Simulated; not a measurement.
# La2Ni2AlC, r2SCAN: a self-consistent calculation at fixed positions

Program: an electronic-structure code (development build), plane waves with its own PAW datasets. The cell is a known structure type with other elements put in, then strained and with its atoms displaced. It was generated, and needn't be a real material.

## Input

Lengths are in Å, energies in eV and positions fractional. Keys for the starting density, mixing and convergence are left out.

```yaml
crystal:
  lattice:
    - [-2.083936, 3.055437, 4.462169]
    - [4.123774, -0.020378, -0.006587]
    - [2.05415, 2.980531, -4.425485]
  atoms:
    - { symbol: La, position: [0.192357, 0.6827, 0.807681] }
    - { symbol: La, position: [0.834819, 0.315236, 0.216794] }
    - { symbol: Ni, position: [0.295358, 0.990976, 0.309319] }
    - { symbol: Ni, position: [0.695881, 0.024414, 0.693512] }
    - { symbol: Al, position: [0.525953, 0.519393, 0.502035] }
    - { symbol: C, position: [0.997332, 0.977021, 0.995489] }
kpoints:
  mp_grid: { grid: [4, 5, 4], shift: [0.5, 0.5, 0.0] }
magnetization:
  spin_polarized: false
scf:
  occupations: { method: fermi_dirac }
  lower_state_search: "off"
hamiltonian:
  pseudopotentials: { kind: paw }
  xc: r2scan
basis:
  ecutwfc: 500
```

## Result

- Free energy: -25014.2284 eV per cell, -4169.0381 eV per atom (its zero depends on the PAW datasets)
- Energy extrapolated to zero smearing: -25014.1390 eV per cell
- Valence electrons: 65
- k-points at the start of the run: 40
- Spin: not polarised

Electrons near each atom are the smooth valence density's integral over a sphere (radii in Å: La 1.40, Ni 1.38, Al 1.40, C 1.06). The spheres may overlap, only waves up to 11 Å⁻¹ are summed, and the values aren't ionic charges.

| Atom | Electrons |
|---|---|
| La 1 | 8.28 |
| La 2 | 8.28 |
| Ni 3 | 18.17 |
| Ni 4 | 18.26 |
| Al 5 | 2.39 |
| C 6 | 3.87 |

Long-wave Fourier components of the smooth valence density, as its integral over the cell times exp(-iG·r), in electrons:

| h k l | d, Å | Re | Im |
|---|---|---|---|
| 1 0 0 | 5.020 | -1.97 | -0.46 |
| 0 0 1 | 4.964 | -5.80 | -0.11 |
| 1 0 -1 | 4.440 | 26.4 | 0.95 |
| 1 -1 -1 | 3.744 | 28.1 | 2.21 |
| 0 1 0 | 3.736 | 27.1 | -0.88 |
| 1 -1 0 | 3.421 | -18.0 | -0.39 |
| 0 1 1 | 3.389 | -13.5 | 1.47 |
| 1 0 1 | 3.018 | -10.4 | -1.70 |
| 2 -1 -1 | 2.722 | -2.05 | -1.90 |
| 1 1 0 | 2.700 | 1.26 | 0.03 |
| 0 1 -1 | 2.697 | -4.33 | 1.09 |
| 1 -1 -2 | 2.689 | -0.16 | -0.82 |
| 2 0 -1 | 2.671 | -10.7 | 0.19 |
| 1 0 -2 | 2.645 | -13.8 | -0.89 |

This state isn't known to be the ground state.
